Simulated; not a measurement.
# Cs2Li2Cr2O8, PBE: a self-consistent calculation at fixed positions

Program: an electronic-structure code (development build), plane waves with its own PAW datasets. The cell is a known structure type with other elements put in, at an estimated volume. It was generated, and needn't be a real material.

## Input

Lengths are in Å, energies in eV and positions fractional. Keys for the starting density, mixing and convergence are left out.

```yaml
crystal:
  lattice:
    - [5.539971, 0.0, 0.0]
    - [-2.769985, 4.797759, 0.0]
    - [0.0, 0.0, 9.331763]
  atoms:
    - { symbol: Cs, position: [0.0, 0.0, 0.0] }
    - { symbol: Cs, position: [0.0, 0.0, 0.5] }
    - { symbol: Li, position: [0.3333, 0.6667, 0.183] }
    - { symbol: Li, position: [0.6667, 0.3333, 0.683] }
    - { symbol: Cr, position: [0.3333, 0.6667, 0.7931] }
    - { symbol: Cr, position: [0.6667, 0.3333, 0.2931] }
    - { symbol: O, position: [0.3333, 0.6667, 0.9706] }
    - { symbol: O, position: [0.6667, 0.3333, 0.4706] }
    - { symbol: O, position: [0.3951, 0.3567, 0.2357] }
    - { symbol: O, position: [0.6433, 0.0384, 0.2357] }
    - { symbol: O, position: [0.9616, 0.6049, 0.2357] }
    - { symbol: O, position: [0.3567, 0.3951, 0.7357] }
    - { symbol: O, position: [0.0384, 0.6433, 0.7357] }
    - { symbol: O, position: [0.6049, 0.9616, 0.7357] }
kpoints:
  mp_grid: { grid: [4, 4, 2], shift: [0.0, 0.0, 0.5] }
magnetization:
  spin_polarized: false
scf:
  occupations: { method: methfessel_paxton, width: 0.0219 }
  lower_state_search: "off"
hamiltonian:
  pseudopotentials: { kind: paw }
  xc: pbe
basis:
  ecutwfc: 420
```

## Result

- Free energy: -23055.1980 eV per cell, -1646.7999 eV per atom (its zero depends on the PAW datasets)
- Energy extrapolated to zero smearing: -23055.1980 eV per cell
- Valence electrons: 100
- k-points at the start of the run: 10
- Spin: not polarised

Electrons near each atom are the smooth valence density's integral over a sphere (radii in Å: Cs 1.40, Li 1.40, Cr 1.40, O 0.95). The spheres may overlap, only waves up to 11 Å⁻¹ are summed, and the values aren't ionic charges.

| Atom | Electrons |
|---|---|
| Cs 1 | 6.70 |
| Cs 2 | 6.70 |
| Li 3 | 3.42 |
| Li 4 | 3.42 |
| Cr 5 | 16.65 |
| Cr 6 | 16.65 |
| O 7 | 5.69 |
| O 8 | 5.69 |
| O 9 | 5.68 |
| O 10 | 5.68 |
| O 11 | 5.68 |
| O 12 | 5.68 |
| O 13 | 5.68 |
| O 14 | 5.68 |

Long-wave Fourier components of the smooth valence density, as its integral over the cell times exp(-iG·r), in electrons:

| h k l | d, Å | Re | Im |
|---|---|---|---|
| 0 1 0 | 4.798 | -12.7 | 0.00 |
| 1 0 0 | 4.798 | -12.7 | 0.00 |
| 1 -1 0 | 4.798 | -12.7 | 0.00 |
| 0 0 2 | 4.666 | -33.3 | 6.37 |
| 0 1 1 | 4.267 | -20.8 | 15.3 |
| 0 1 -1 | 4.267 | 20.8 | 15.3 |
| 1 0 1 | 4.267 | 20.8 | -15.3 |
| 1 0 -1 | 4.267 | -20.8 | -15.3 |
| 1 -1 1 | 4.267 | -20.8 | 15.3 |
| 1 -1 -1 | 4.267 | 20.8 | 15.3 |
| 0 1 2 | 3.345 | 16.7 | -4.52 |
| 0 1 -2 | 3.345 | 16.7 | 4.52 |
| 1 0 2 | 3.345 | 16.7 | -4.52 |
| 1 0 -2 | 3.345 | 16.7 | 4.52 |

This state isn't known to be the ground state.
